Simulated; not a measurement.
# NaScTe2, a composed functional: a self-consistent calculation at fixed positions

Program: an electronic-structure code (development build), plane waves with its own PAW datasets. The cell is strained, with displaced atoms. It was generated, and needn't be a real material.

## Input

Lengths are in Å, energies in eV and positions fractional. Keys for the starting density, mixing and convergence are left out.

```yaml
crystal:
  lattice:
    - [4.247661, 0.058286, 0.033265]
    - [-2.073353, 3.553492, -0.035206]
    - [-2.047817, 1.126908, 7.618605]
  atoms:
    - { symbol: Na, position: [0.970013, 0.954421, 0.999639] }
    - { symbol: Sc, position: [0.471041, 0.418801, 0.525589] }
    - { symbol: Te, position: [0.253481, 0.772493, 0.72039] }
    - { symbol: Te, position: [0.788233, 0.254162, 0.293758] }
kpoints:
  mp_grid: { grid: [5, 5, 3], shift: [0.5, 0.0, 0.5] }
magnetization:
  spin_polarized: false
scf:
  occupations: { method: fermi_dirac }
  lower_state_search: "off"
hamiltonian:
  pseudopotentials: { kind: paw }
  xc: { exchange: { pbe: 0.78, b88: 0.22 }, correlation: pbe }
basis:
  ecutwfc: 420
```

## Result

- Free energy: -17597.4482 eV per cell, -4399.3621 eV per atom (its zero depends on the PAW datasets)
- Energy extrapolated to zero smearing: -17597.4474 eV per cell
- Valence electrons: 52
- k-points at the start of the run: 38
- Spin: not polarised

Electrons near each atom are the smooth valence density's integral over a sphere (radii in Å: Na 1.40, Sc 1.40, Te 1.40). The spheres may overlap, only waves up to 11 Å⁻¹ are summed, and the values aren't ionic charges.

| Atom | Electrons |
|---|---|
| Na 1 | 8.20 |
| Sc 2 | 9.54 |
| Te 3 | 14.31 |
| Te 4 | 14.20 |

Long-wave Fourier components of the smooth valence density, as its integral over the cell times exp(-iG·r), in electrons:

| h k l | d, Å | Re | Im |
|---|---|---|---|
| 0 0 1 | 7.640 | -8.00 | 1.84 |
| 0 0 2 | 3.820 | -5.95 | -0.51 |
| 1 0 0 | 3.656 | 2.21 | -0.32 |
| 1 -1 -1 | 3.554 | 1.35 | 0.50 |
| 0 1 0 | 3.544 | 1.81 | -1.59 |
| 1 0 -1 | 3.511 | -7.62 | 5.56 |
| 1 -1 0 | 3.461 | -7.29 | -1.97 |
| 0 1 1 | 3.408 | -7.28 | 7.06 |
| 1 0 1 | 3.119 | 31.2 | -1.78 |
| 0 1 -1 | 3.051 | 29.6 | 5.10 |
| 1 -1 -2 | 3.028 | 31.1 | 0.03 |
| 1 0 -2 | 2.867 | 7.37 | -2.00 |
| 1 -1 1 | 2.862 | 8.12 | 1.58 |
| 0 1 2 | 2.808 | 7.20 | -0.53 |

This state isn't known to be the ground state.
